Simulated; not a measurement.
# O3PbTi, a composed functional: a self-consistent calculation at fixed positions

Program: an electronic-structure code (development build), plane waves with its own PAW datasets. The cell is strained, with displaced atoms. It was generated, and needn't be a real material.

## Input

Lengths are in Å, energies in eV and positions fractional. Keys for the starting density, mixing and convergence are left out.

```yaml
crystal:
  lattice:
    - [3.82755441, 0.00060142, 0.00050045]
    - [0.00060142, 3.82674543, -0.00037947]
    - [0.00053005, -0.00040191, 4.054846]
  atoms:
    - { symbol: O, position: [0.52149142, 0.9962797, 0.61281383], spin: 0.0 }
    - { symbol: O, position: [0.00304638, 0.50621045, 0.59326972], spin: 0.0 }
    - { symbol: O, position: [0.50644301, 0.50618316, 0.12615607], spin: 0.0 }
    - { symbol: Pb, position: [0.02230287, 0.99091072, 0.99746279], spin: 0.0 }
    - { symbol: Ti, position: [0.50828911, 0.49728759, 0.5407408], spin: 1.0 }
kpoints:
  mp_grid: { grid: [3, 3, 3], shift: [0, 0, 0] }
magnetization:
  spin_polarized: true
scf:
  occupations: { method: gaussian, width: 0.0971 }
hamiltonian:
  pseudopotentials: { kind: paw }
  xc:
    exchange: pbe
    correlation: pbe
    exx: { coeff: 0.166, omega: 0.323 }
basis:
  ecutwfc: 420
```

## Result

The hybrid ran on the mesh above. Its free energy and density were then corrected to a 5×5×5 mesh, by adding the change that a PBE run showed between the two meshes.

- Free energy: -16113.6264 eV per cell, -3222.7253 eV per atom (its zero depends on the PAW datasets)
- Valence electrons: 44
- k-points at the start of the run: 14
- Spin: collinear, with every site's spin moment under 0.01 μB

Electrons near each atom are the smooth valence density's integral over a sphere (radii in Å: O 0.95, Pb 1.40, Ti 1.40). The spheres may overlap, only waves up to 11 Å⁻¹ are summed, and the values aren't ionic charges.

| Atom | Electrons |
|---|---|
| O 1 | 5.79 |
| O 2 | 5.79 |
| O 3 | 5.81 |
| Pb 4 | 11.87 |
| Ti 5 | 12.61 |

Long-wave Fourier components of the smooth valence density, as the integral over the cell of the density times exp(-iG·r), in electrons:

| h k l | d, Å | Re | Im |
|---|---|---|---|
| 0 0 1 | 4.055 | -3.54 | 4.84 |
| 1 0 0 | 3.828 | -4.35 | -0.04 |
| 0 1 0 | 3.827 | -4.33 | 0.89 |
| 1 0 1 | 2.784 | 9.71 | -0.50 |
| 0 1 -1 | 2.783 | 10.7 | -1.48 |
| 1 0 -1 | 2.783 | 10.3 | -2.61 |
| 0 1 1 | 2.783 | 10.7 | 2.27 |
| 1 1 0 | 2.707 | 9.01 | -0.41 |
| 1 -1 0 | 2.706 | 8.93 | -1.18 |
| 1 1 1 | 2.251 | 7.48 | -6.28 |
| 1 1 -1 | 2.251 | 8.51 | 4.44 |
| 1 -1 1 | 2.251 | 7.70 | -6.38 |
| 1 -1 -1 | 2.250 | 8.13 | 4.34 |
| 0 0 2 | 2.027 | 10.2 | -11.3 |

This state isn't known to be the ground state. A hybrid can settle in a wrong state on a partly filled d or f shell, so these values are doubtful.
